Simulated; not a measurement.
# Au6Ge2Sr2, a composed functional: a self-consistent calculation at fixed positions

Program: an electronic-structure code (development build), plane waves with its own PAW datasets. The cell is a crystal's, with a point defect. It was generated, and needn't be a real material.

## Input

Lengths are in Å, energies in eV and positions fractional. Keys for the starting density, mixing and convergence are left out.

```yaml
crystal:
  lattice:
    - [6.310786, -0.079305, -0.01904]
    - [-0.079305, 6.22675, 0.032607]
    - [-0.01679, 0.028753, 5.52621]
  atoms:
    - { symbol: Au, position: [0.002584, 0.505757, 0.50316] }
    - { symbol: Au, position: [0.993572, 0.006013, 0.498398] }
    - { symbol: Ge, position: [0.49542, 0.99367, 0.493966] }
    - { symbol: Au, position: [0.496124, 0.507184, 0.495287] }
    - { symbol: Au, position: [0.24601, 0.244272, 0.818958] }
    - { symbol: Au, position: [0.751979, 0.757811, 0.193674] }
    - { symbol: Ge, position: [0.250411, 0.241192, 0.24739] }
    - { symbol: Au, position: [0.745482, 0.742371, 0.726014] }
    - { symbol: Sr, position: [0.254755, 0.746772, 0.003978] }
    - { symbol: Sr, position: [0.748242, 0.252821, 0.007596] }
kpoints:
  mp_grid: { grid: [3, 3, 3], shift: [0.5, 0.5, 0.0] }
magnetization:
  spin_polarized: false
scf:
  occupations: { method: cold, width: 0.2417 }
  lower_state_search: "off"
hamiltonian:
  pseudopotentials: { kind: paw }
  xc: { exchange: pbe, correlation: lda }
basis:
  ecutwfc: 420
```

## Result

- Free energy: -95292.2707 eV per cell, -9529.2271 eV per atom (its zero depends on the PAW datasets)
- Energy extrapolated to zero smearing: -95292.2712 eV per cell
- Valence electrons: 162
- k-points at the start of the run: 14
- Spin: not polarised

Electrons near each atom are the smooth valence density's integral over a sphere (radii in Å: Au 1.40, Ge 1.40, Sr 1.40). The spheres may overlap, only waves up to 11 Å⁻¹ are summed, and the values aren't ionic charges.

| Atom | Electrons |
|---|---|
| Au 1 | 17.94 |
| Au 2 | 18.02 |
| Ge 3 | 12.90 |
| Au 4 | 18.02 |
| Au 5 | 18.03 |
| Au 6 | 18.02 |
| Ge 7 | 13.21 |
| Au 8 | 18.23 |
| Sr 9 | 8.01 |
| Sr 10 | 8.01 |

Long-wave Fourier components of the smooth valence density, as its integral over the cell times exp(-iG·r), in electrons:

| h k l | d, Å | Re | Im |
|---|---|---|---|
| 1 0 0 | 6.309 | 4.03 | 3.89 |
| 0 1 0 | 6.225 | -3.20 | 5.47 |
| 0 0 1 | 5.526 | -35.9 | 2.01 |
| 1 -1 0 | 4.488 | 47.2 | 1.62 |
| 1 1 0 | 4.376 | -39.7 | -2.12 |
| 1 0 -1 | 4.169 | -4.72 | -3.88 |
| 0 1 1 | 4.154 | 4.83 | -6.41 |
| 1 0 1 | 4.145 | -1.96 | -2.29 |
| 0 1 -1 | 4.112 | 2.57 | -2.53 |
| 1 -1 -1 | 3.504 | -5.28 | -3.73 |
| 1 -1 1 | 3.464 | -4.62 | 0.62 |
| 1 1 1 | 3.436 | 1.40 | -2.60 |
| 1 1 -1 | 3.425 | -2.35 | 3.10 |
| 2 0 0 | 3.155 | -9.67 | 1.02 |

This state isn't known to be the ground state.
